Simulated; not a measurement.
# SrAs4Rh6, r2SCAN: a self-consistent calculation at fixed positions

Program: an electronic-structure code (development build), plane waves with its own PAW datasets. The cell is strained, with displaced atoms. It was generated, and needn't be a real material.

## Input

Lengths are in Å, energies in eV and positions fractional. Keys for the starting density, mixing and convergence are left out.

```yaml
crystal:
  lattice:
    - [7.125935, -0.000548, 0.000382]
    - [-3.563442, 6.1717, 0.000765]
    - [0.000202, 0.000585, 3.776566]
  atoms:
    - { symbol: Sr, position: [0.99673, 0.006286, 0.020437] }
    - { symbol: As, position: [0.808721, 0.185005, 0.48924] }
    - { symbol: As, position: [0.38927, 0.190832, 0.463396] }
    - { symbol: As, position: [0.828399, 0.614566, 0.476813] }
    - { symbol: Rh, position: [0.53014, 0.437311, 0.009348] }
    - { symbol: Rh, position: [0.947379, 0.479924, 0.973812] }
    - { symbol: Rh, position: [0.517931, 0.066697, 0.996529] }
    - { symbol: As, position: [0.317174, 0.658794, 0.01468] }
    - { symbol: Rh, position: [0.184568, 0.790092, 0.491604] }
    - { symbol: Rh, position: [0.585443, 0.784771, 0.483645] }
    - { symbol: Rh, position: [0.234799, 0.425455, 0.491577] }
kpoints:
  mp_grid: { grid: [3, 3, 5], shift: [0.0, 0.0, 0.0] }
magnetization:
  spin_polarized: false
scf:
  occupations: { method: fermi_dirac }
  lower_state_search: "off"
hamiltonian:
  pseudopotentials: { kind: paw }
  xc: r2scan
basis:
  ecutwfc: 500
```

## Result

- Free energy: -61510.7523 eV per cell, -5591.8866 eV per atom (its zero depends on the PAW datasets)
- Energy extrapolated to zero smearing: -61510.6749 eV per cell
- Valence electrons: 172
- k-points at the start of the run: 23
- Spin: not polarised

Electrons near each atom are the smooth valence density's integral over a sphere (radii in Å: Sr 1.40, As 1.40, Rh 1.40). The spheres may overlap, only waves up to 11 Å⁻¹ are summed, and the values aren't ionic charges.

| Atom | Electrons |
|---|---|
| Sr 1 | 8.23 |
| As 2 | 14.37 |
| As 3 | 14.77 |
| As 4 | 14.72 |
| Rh 5 | 16.58 |
| Rh 6 | 16.67 |
| Rh 7 | 16.56 |
| As 8 | 14.99 |
| Rh 9 | 16.80 |
| Rh 10 | 16.55 |
| Rh 11 | 16.72 |

Long-wave Fourier components of the smooth valence density, as its integral over the cell times exp(-iG·r), in electrons:

| h k l | d, Å | Re | Im |
|---|---|---|---|
| 1 -1 0 | 6.172 | -19.8 | -1.47 |
| 0 1 0 | 6.171 | -20.7 | 3.71 |
| 1 0 0 | 6.171 | -17.6 | -8.04 |
| 0 0 1 | 3.777 | -16.8 | -7.92 |
| 1 -2 0 | 3.563 | -1.99 | 3.44 |
| 2 -1 0 | 3.563 | -7.87 | -0.43 |
| 1 1 0 | 3.563 | -4.83 | 10.2 |
| 0 1 1 | 3.222 | -6.72 | -7.47 |
| 1 0 1 | 3.222 | -9.41 | 4.67 |
| 1 -1 -1 | 3.221 | -8.99 | -1.33 |
| 1 -1 1 | 3.221 | -11.0 | -8.28 |
| 1 0 -1 | 3.221 | -6.49 | -2.34 |
| 0 1 -1 | 3.221 | -7.60 | -5.46 |
| 2 -2 0 | 3.086 | -7.56 | -4.29 |

This state isn't known to be the ground state.
